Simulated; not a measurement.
# Pt2, PBE: a self-consistent calculation at fixed positions

Program: an electronic-structure code (development build), plane waves with its own PAW datasets. The system is an isolated atom, molecule or cluster in a periodic box.

## Input

Lengths are in Å, energies in eV and positions fractional. Keys for the starting density, mixing and convergence are left out.

```yaml
crystal:
  lattice:
    - [6.84352, 0.0, 0.0]
    - [0.0, 6.371887, 0.0]
    - [0.0, 0.0, 9.713434]
  atoms:
    - { symbol: Pt, position: [0.588194, 0.186924, 0.973103] }
    - { symbol: Pt, position: [0.420011, 0.153769, 0.600236] }
kpoints:
  mp_grid: { grid: [1, 1, 1], shift: [0.0, 0.0, 0.0] }
magnetization:
  spin_polarized: false
scf:
  occupations: { method: fermi_dirac }
  lower_state_search: "off"
hamiltonian:
  pseudopotentials: { kind: paw }
  xc: pbe
basis:
  ecutwfc: 420
```

## Result

- Free energy: -25035.8069 eV per cell, -12517.9034 eV per atom (its zero depends on the PAW datasets)
- Energy extrapolated to zero smearing: -25035.4953 eV per cell
- Valence electrons: 36
- k-points at the start of the run: 1
- Spin: not polarised

Electrons near each atom are the smooth valence density's integral over a sphere (radii in Å: Pt 1.40). The spheres may overlap, only waves up to 11 Å⁻¹ are summed, and the values aren't ionic charges.

| Atom | Electrons |
|---|---|
| Pt 1 | 16.43 |
| Pt 2 | 16.43 |

Long-wave Fourier components of the smooth valence density, as its integral over the cell times exp(-iG·r), in electrons:

| h k l | d, Å | Re | Im |
|---|---|---|---|
| 0 0 1 | 9.713 | 3.05 | 13.0 |
| 1 0 0 | 6.843 | -27.9 | 0.72 |
| 0 1 0 | 6.372 | 15.1 | -27.7 |
| 1 0 1 | 5.595 | 0.97 | 3.69 |
| 1 0 -1 | 5.595 | -4.99 | 24.0 |
| 0 1 1 | 5.328 | 8.55 | 2.37 |
| 0 1 -1 | 5.328 | -10.9 | -9.76 |
| 0 0 2 | 4.857 | 18.2 | -9.02 |
| 1 1 0 | 4.663 | -10.6 | 20.6 |
| 1 -1 0 | 4.663 | -13.1 | -22.6 |
| 1 1 1 | 4.204 | 6.05 | 1.51 |
| 1 1 -1 | 4.204 | 17.9 | 15.2 |
| 1 -1 1 | 4.204 | -0.43 | 0.41 |
| 1 -1 -1 | 4.204 | -19.2 | 5.86 |

This state isn't known to be the ground state.
